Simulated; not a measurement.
# Tb2Zn6, PBE +U: a self-consistent calculation at fixed positions

Program: an electronic-structure code (development build), plane waves with its own PAW datasets. The cell is a known structure type with other elements put in, then strained and with its atoms displaced. It was generated, and needn't be a real material.

## Input

Lengths are in Å, energies in eV and positions fractional. Keys for the starting density, mixing and convergence are left out.

```yaml
crystal:
  lattice:
    - [5.811437, -0.035994, 0.005984]
    - [-2.93689, 5.028589, 0.012509]
    - [0.004475, 0.013387, 4.360801]
  atoms:
    - { symbol: Tb, position: [0.332379, 0.657103, 0.26412], spin: 6.0 }
    - { symbol: Tb, position: [0.678525, 0.35919, 0.751275], spin: -6.0 }
    - { symbol: Zn, position: [0.823613, 0.643766, 0.275917], spin: 0.0 }
    - { symbol: Zn, position: [0.153464, 0.821473, 0.766528], spin: 0.0 }
    - { symbol: Zn, position: [0.33731, 0.170404, 0.242223], spin: 0.0 }
    - { symbol: Zn, position: [0.190267, 0.366031, 0.755794], spin: 0.0 }
    - { symbol: Zn, position: [0.817507, 0.138501, 0.250358], spin: 0.0 }
    - { symbol: Zn, position: [0.659515, 0.816658, 0.761886], spin: 0.0 }
kpoints:
  mp_grid: { grid: [4, 4, 4], shift: [0.5, 0.5, 0.5] }
magnetization:
  spin_polarized: true
scf:
  occupations: { method: gaussian, width: 0.0336 }
hamiltonian:
  pseudopotentials: { kind: paw }
  xc: pbe
  hubbard:
    projectors: all-electron-ortho-atomic
    sites: [{ species: Tb, l: f, u_eff: 2.57 }]
basis:
  ecutwfc: 420
```

## Result

- Free energy: -39801.1080 eV per cell, -4975.1385 eV per atom (its zero depends on the PAW datasets)
- Energy extrapolated to zero smearing: -39801.1069 eV per cell
- Valence electrons: 110
- k-points at the start of the run: 32
- Spin: collinear
- Total spin moment of the cell: about 0.0 μB

Electrons near each atom are the smooth valence density's integral over a sphere (radii in Å: Tb 1.40, Zn 1.40). The spheres may overlap, only waves up to 11 Å⁻¹ are summed, and the values aren't ionic charges. The spin moments are the program's own, from other spheres that don't overlap.

| Atom | Electrons | Spin moment, μB |
|---|---|---|
| Tb 1 | 17.12 | 6.03 |
| Tb 2 | 17.12 | -6.01 |
| Zn 3 | 11.60 | 0.00 |
| Zn 4 | 11.48 | -0.01 |
| Zn 5 | 11.43 | 0.01 |
| Zn 6 | 11.55 | 0.00 |
| Zn 7 | 11.39 | 0.01 |
| Zn 8 | 11.54 | -0.01 |

Long-wave Fourier components of the smooth valence density, as its integral over the cell times exp(-iG·r), in electrons:

| h k l | d, Å | Re | Im |
|---|---|---|---|
| 1 -1 0 | 5.054 | -3.16 | -0.35 |
| 0 1 0 | 5.010 | -11.3 | 3.16 |
| 1 0 0 | 5.000 | -6.76 | 0.95 |
| 0 0 1 | 4.361 | -0.20 | 0.11 |
| 1 -1 -1 | 3.304 | -6.85 | -0.67 |
| 1 -1 1 | 3.300 | 7.07 | 0.43 |
| 0 1 1 | 3.299 | 4.77 | -5.38 |
| 1 0 1 | 3.295 | -5.48 | 0.17 |
| 0 1 -1 | 3.279 | -0.55 | 2.78 |
| 1 0 -1 | 3.279 | 5.24 | -2.46 |
| 1 -2 0 | 2.912 | 6.07 | 2.70 |
| 2 -1 0 | 2.905 | 5.79 | -1.93 |
| 1 1 0 | 2.880 | 5.72 | 2.02 |
| 2 -2 0 | 2.527 | -36.9 | 0.85 |

This state isn't known to be the ground state. An open f shell has many self-consistent states, and a run often ends in a higher one.
